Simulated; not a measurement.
# Si4Sr4Gd4, a composed functional: a self-consistent calculation at fixed positions

Program: an electronic-structure code (development build), plane waves with its own PAW datasets. The cell is a known structure type with other elements put in, then strained and with its atoms displaced. It was generated, and needn't be a real material.

## Input

Lengths are in Å, energies in eV and positions fractional. Keys for the starting density, mixing and convergence are left out.

```yaml
crystal:
  lattice:
    - [7.565478, 0.006905, 0.001494]
    - [0.004386, 4.719153, 0.027124]
    - [0.001633, 0.046649, 8.312238]
  atoms:
    - { symbol: Si, position: [0.299371, 0.222557, 0.388352] }
    - { symbol: Si, position: [0.196977, 0.772275, 0.909644] }
    - { symbol: Si, position: [0.810844, 0.230367, 0.101067] }
    - { symbol: Si, position: [0.681752, 0.733667, 0.589273] }
    - { symbol: Sr, position: [0.222996, 0.231394, 0.104911] }
    - { symbol: Sr, position: [0.27161, 0.736297, 0.587687] }
    - { symbol: Sr, position: [0.700735, 0.253566, 0.426985] }
    - { symbol: Sr, position: [0.790983, 0.747656, 0.918835] }
    - { symbol: Gd, position: [0.011718, 0.243198, 0.677633] }
    - { symbol: Gd, position: [0.525293, 0.735607, 0.216218] }
    - { symbol: Gd, position: [0.505277, 0.279535, 0.796058] }
    - { symbol: Gd, position: [0.986096, 0.722995, 0.307426] }
kpoints:
  mp_grid: { grid: [3, 4, 2], shift: [0.0, 0.5, 0.5] }
magnetization:
  spin_polarized: false
scf:
  occupations: { method: gaussian, width: 0.0398 }
  lower_state_search: standard
hamiltonian:
  pseudopotentials: { kind: paw }
  xc: { exchange: r2scan, correlation: pbe }
basis:
  ecutwfc: 500
```

## Result

- Free energy: -54124.2041 eV per cell, -4510.3503 eV per atom (its zero depends on the PAW datasets)
- Energy extrapolated to zero smearing: -54124.2038 eV per cell
- Valence electrons: 128
- k-points at the start of the run: 12
- Spin: not polarised

Electrons near each atom are the smooth valence density's integral over a sphere (radii in Å: Si 1.40, Sr 1.40, Gd 1.40). The spheres may overlap, only waves up to 11 Å⁻¹ are summed, and the values aren't ionic charges.

| Atom | Electrons |
|---|---|
| Si 1 | 3.49 |
| Si 2 | 3.32 |
| Si 3 | 3.37 |
| Si 4 | 3.43 |
| Sr 5 | 8.37 |
| Sr 6 | 8.31 |
| Sr 7 | 8.37 |
| Sr 8 | 8.27 |
| Gd 9 | 15.89 |
| Gd 10 | 15.89 |
| Gd 11 | 15.87 |
| Gd 12 | 15.89 |

Long-wave Fourier components of the smooth valence density, as its integral over the cell times exp(-iG·r), in electrons:

| h k l | d, Å | Re | Im |
|---|---|---|---|
| 0 0 1 | 8.312 | -5.51 | -1.92 |
| 1 0 0 | 7.566 | -0.10 | 2.62 |
| 1 0 1 | 5.596 | -6.99 | 0.81 |
| 1 0 -1 | 5.594 | -12.9 | 0.79 |
| 0 1 0 | 4.719 | -4.81 | 0.01 |
| 0 0 2 | 4.156 | -26.5 | -1.20 |
| 0 1 1 | 4.124 | 32.0 | 1.33 |
| 0 1 -1 | 4.084 | -29.8 | 0.66 |
| 1 1 0 | 4.007 | -1.43 | -0.45 |
| 1 -1 0 | 4.001 | 6.01 | -2.56 |
| 2 0 0 | 3.783 | 21.6 | -5.51 |
| 1 0 2 | 3.643 | -9.44 | -3.53 |
| 1 0 -2 | 3.642 | 18.0 | 3.70 |
| 1 1 1 | 3.624 | -13.1 | 8.60 |

This state isn't known to be the ground state.
